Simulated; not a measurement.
# SrBi2N6, a composed functional: a self-consistent calculation at fixed positions

Program: an electronic-structure code (development build), plane waves with its own PAW datasets. The cell is a known structure type with other elements put in, at an estimated volume. It was generated, and needn't be a real material.

## Input

Lengths are in Å, energies in eV and positions fractional. Keys for the starting density, mixing and convergence are left out.

```yaml
crystal:
  lattice:
    - [2.788389, 4.829631, 0.0]
    - [-2.788389, 4.829631, 0.0]
    - [0.0, 0.0, 5.374868]
  atoms:
    - { symbol: Sr, position: [0.0, 0.0, 0.0] }
    - { symbol: Bi, position: [0.33333, 0.33334, 0.5] }
    - { symbol: Bi, position: [0.66667, 0.66666, 0.5] }
    - { symbol: "N", position: [0.6278, 0.3722, 0.2764] }
    - { symbol: "N", position: [0.0, 0.6278, 0.2764] }
    - { symbol: "N", position: [0.3722, 0.0, 0.2764] }
    - { symbol: "N", position: [0.0, 0.3722, 0.7236] }
    - { symbol: "N", position: [0.3722, 0.6278, 0.7236] }
    - { symbol: "N", position: [0.6278, 0.0, 0.7236] }
kpoints:
  mp_grid: { grid: [4, 4, 4], shift: [0.0, 0.0, 0.0] }
magnetization:
  spin_polarized: false
scf:
  occupations: { method: fermi_dirac }
  lower_state_search: "off"
hamiltonian:
  pseudopotentials: { kind: paw }
  xc: { exchange: slater, correlation: pbe }
basis:
  ecutwfc: 420
```

## Result

- Free energy: -29565.9055 eV per cell, -3285.1006 eV per atom (its zero depends on the PAW datasets)
- Energy extrapolated to zero smearing: -29565.7031 eV per cell
- Valence electrons: 70
- k-points at the start of the run: 13
- Spin: not polarised

Electrons near each atom are the smooth valence density's integral over a sphere (radii in Å: Sr 1.40, Bi 1.40, N 1.02). The spheres may overlap, only waves up to 11 Å⁻¹ are summed, and the values aren't ionic charges.

| Atom | Electrons |
|---|---|
| Sr 1 | 8.11 |
| Bi 2 | 13.41 |
| Bi 3 | 13.41 |
| N 4 | 4.59 |
| N 5 | 4.59 |
| N 6 | 4.59 |
| N 7 | 4.59 |
| N 8 | 4.59 |
| N 9 | 4.59 |

Long-wave Fourier components of the smooth valence density, as its integral over the cell times exp(-iG·r), in electrons:

| h k l | d, Å | Re | Im |
|---|---|---|---|
| 0 0 1 | 5.375 | -20.4 | 0.00 |
| 0 1 0 | 4.830 | -7.45 | 0.00 |
| 1 0 0 | 4.830 | -7.45 | 0.00 |
| 1 1 0 | 4.830 | -7.45 | 0.00 |
| 0 1 1 | 3.592 | 15.2 | 0.00 |
| 0 1 -1 | 3.592 | 15.2 | 0.00 |
| 1 0 1 | 3.592 | 15.2 | 0.00 |
| 1 0 -1 | 3.592 | 15.2 | 0.00 |
| 1 1 1 | 3.592 | 15.2 | 0.00 |
| 1 1 -1 | 3.592 | 15.2 | 0.00 |
| 1 2 0 | 2.788 | 9.78 | 0.00 |
| 1 -1 0 | 2.788 | 9.78 | 0.00 |
| 2 1 0 | 2.788 | 9.78 | 0.00 |
| 0 0 2 | 2.687 | 1.03 | 0.00 |

This state isn't known to be the ground state.
